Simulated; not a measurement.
# Cs3Se2O8H, a composed functional: a self-consistent calculation at fixed positions

Program: an electronic-structure code (development build), plane waves with its own PAW datasets. The cell is a slab in vacuum. It was generated, and needn't be a real material.

## Input

Lengths are in Å, energies in eV and positions fractional. Keys for the starting density, mixing and convergence are left out.

```yaml
crystal:
  lattice:
    - [10.554495, 0.0, 0.0]
    - [3.234425, 7.901186, 0.0]
    - [0.0, 0.0, 18.92318619]
  atoms:
    - { symbol: Cs, position: [0.099685, 0.997275, 0.45500738] }
    - { symbol: Cs, position: [0.308304, 0.386085, 0.4491844] }
    - { symbol: Cs, position: [0.907042, 0.609128, 0.454292] }
    - { symbol: Se, position: [0.54519, 0.755819, 0.45462295] }
    - { symbol: Se, position: [0.673495, 0.237413, 0.45699074] }
    - { symbol: O, position: [0.605747, 0.303842, 0.51760146] }
    - { symbol: O, position: [0.630527, 0.674206, 0.53281731] }
    - { symbol: O, position: [0.129658, 0.680126, 0.5501227] }
    - { symbol: O, position: [0.090624, 0.304222, 0.5508156] }
    - { symbol: O, position: [0.495286, 0.980793, 0.45542745] }
    - { symbol: O, position: [0.718493, 0.01127, 0.4521544] }
    - { symbol: O, position: [0.404088, 0.734069, 0.45296976] }
    - { symbol: O, position: [0.822604, 0.253913, 0.45235979] }
    - { symbol: H, position: [0.613191, 0.99881, 0.45735501] }
kpoints:
  mp_grid: { grid: [2, 3, 1], shift: [0.0, 0.0, 0.0] }
magnetization:
  spin_polarized: false
scf:
  occupations: { method: gaussian, width: 0.1426 }
  lower_state_search: "off"
hamiltonian:
  pseudopotentials: { kind: paw }
  xc: { exchange: r2scan, correlation: pbe }
efield:
  axis: 3
  dipole_correction: true
basis:
  ecutwfc: 500
```

## Result

- Free energy: -32558.0005 eV per cell, -2325.5715 eV per atom (its zero depends on the PAW datasets)
- Energy extrapolated to zero smearing: -32557.8203 eV per cell
- Valence electrons: 108
- k-points at the start of the run: 4
- Spin: not polarised

Electrons near each atom are the smooth valence density's integral over a sphere (radii in Å: Cs 1.40, Se 1.40, O 0.95, H 0.66). The spheres may overlap, only waves up to 11 Å⁻¹ are summed, and the values aren't ionic charges.

| Atom | Electrons |
|---|---|
| Cs 1 | 6.69 |
| Cs 2 | 6.68 |
| Cs 3 | 6.68 |
| Se 4 | 16.96 |
| Se 5 | 18.51 |
| O 6 | 6.42 |
| O 7 | 5.61 |
| O 8 | 5.25 |
| O 9 | 5.24 |
| O 10 | 5.73 |
| O 11 | 5.78 |
| O 12 | 5.89 |
| O 13 | 5.80 |
| H 14 | 0.81 |

Long-wave Fourier components of the smooth valence density, as its integral over the cell times exp(-iG·r), in electrons:

| h k l | d, Å | Re | Im |
|---|---|---|---|
| 0 0 1 | 18.923 | -102 | -17.4 |
| 1 0 0 | 9.768 | -21.3 | 18.9 |
| 0 0 2 | 9.462 | 86.3 | 31.6 |
| 1 0 1 | 8.680 | 26.7 | -10.7 |
| 1 0 -1 | 8.680 | 14.6 | -26.0 |
| 0 1 0 | 7.901 | 0.54 | -0.20 |
| 1 1 0 | 7.742 | 6.36 | -5.08 |
| 0 1 1 | 7.291 | -0.81 | -4.55 |
| 0 1 -1 | 7.291 | -0.26 | 5.09 |
| 1 1 1 | 7.166 | -7.24 | 2.71 |
| 1 1 -1 | 7.166 | -5.34 | 7.13 |
| 1 0 2 | 6.796 | -30.1 | 2.59 |
| 1 0 -2 | 6.796 | -7.49 | 31.1 |
| 0 0 3 | 6.308 | -63.4 | -40.4 |

This state isn't known to be the ground state.
